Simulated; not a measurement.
# In2F6S, r2SCAN: a self-consistent calculation at fixed positions

Program: an electronic-structure code (development build), plane waves with its own PAW datasets. The cell is a crystal's, with a point defect. It was generated, and needn't be a real material.

## Input

Lengths are in Å, energies in eV and positions fractional. Keys for the starting density, mixing and convergence are left out.

```yaml
crystal:
  lattice:
    - [5.673633, 0.015321, -0.005922]
    - [-2.823549, 4.91025, 0.05169]
    - [-2.83764, 1.681485, 5.094095]
  atoms:
    - { symbol: In, position: [0.972875, 0.992138, 0.993249] }
    - { symbol: In, position: [0.447248, 0.520551, 0.468341] }
    - { symbol: F, position: [0.919005, 0.750524, 0.788511] }
    - { symbol: F, position: [0.274046, 0.30266, 0.787115] }
    - { symbol: F, position: [0.575368, 0.117831, 0.69377] }
    - { symbol: F, position: [0.122345, 0.247263, 0.262202] }
    - { symbol: F, position: [0.751699, 0.621527, 0.247425] }
    - { symbol: F, position: [0.366362, 0.821016, 0.235674] }
    - { symbol: S, position: [0.295729, 0.644985, 0.879349] }
kpoints:
  mp_grid: { grid: [4, 4, 4], shift: [0.0, 0.5, 0.5] }
magnetization:
  spin_polarized: false
scf:
  occupations: { method: fermi_dirac, width: 0.0453 }
  lower_state_search: "off"
hamiltonian:
  pseudopotentials: { kind: paw }
  xc: r2scan
basis:
  ecutwfc: 500
```

## Result

- Free energy: -16984.7954 eV per cell, -1887.1995 eV per atom (its zero depends on the PAW datasets)
- Energy extrapolated to zero smearing: -16984.7813 eV per cell
- Valence electrons: 74
- k-points at the start of the run: 32
- Spin: not polarised

Electrons near each atom are the smooth valence density's integral over a sphere (radii in Å: In 1.40, F 0.96, S 1.32). The spheres may overlap, only waves up to 11 Å⁻¹ are summed, and the values aren't ionic charges.

| Atom | Electrons |
|---|---|
| In 1 | 11.23 |
| In 2 | 11.95 |
| F 3 | 6.68 |
| F 4 | 6.74 |
| F 5 | 6.66 |
| F 6 | 6.73 |
| F 7 | 6.70 |
| F 8 | 6.89 |
| S 9 | 4.94 |

Long-wave Fourier components of the smooth valence density, as its integral over the cell times exp(-iG·r), in electrons:

| h k l | d, Å | Re | Im |
|---|---|---|---|
| 0 0 1 | 5.074 | 4.30 | 0.66 |
| 1 0 0 | 4.698 | -1.43 | -8.54 |
| 1 -1 -1 | 4.683 | -3.11 | 1.22 |
| 0 1 0 | 4.652 | -1.61 | 4.83 |
| 0 1 1 | 4.168 | 19.9 | 8.80 |
| 1 0 -1 | 4.120 | 19.5 | 0.13 |
| 1 -1 0 | 4.100 | 20.7 | 3.94 |
| 1 -1 -2 | 3.023 | 10.9 | -3.25 |
| 1 0 1 | 3.023 | 14.8 | 0.75 |
| 0 1 -1 | 2.981 | 6.49 | -1.18 |
| 1 1 0 | 2.845 | 1.55 | 3.27 |
| 2 -1 -1 | 2.837 | -0.93 | 7.96 |
| 1 -2 -1 | 2.832 | 3.22 | 2.99 |
| 0 1 2 | 2.612 | -1.84 | -5.77 |

This state isn't known to be the ground state.
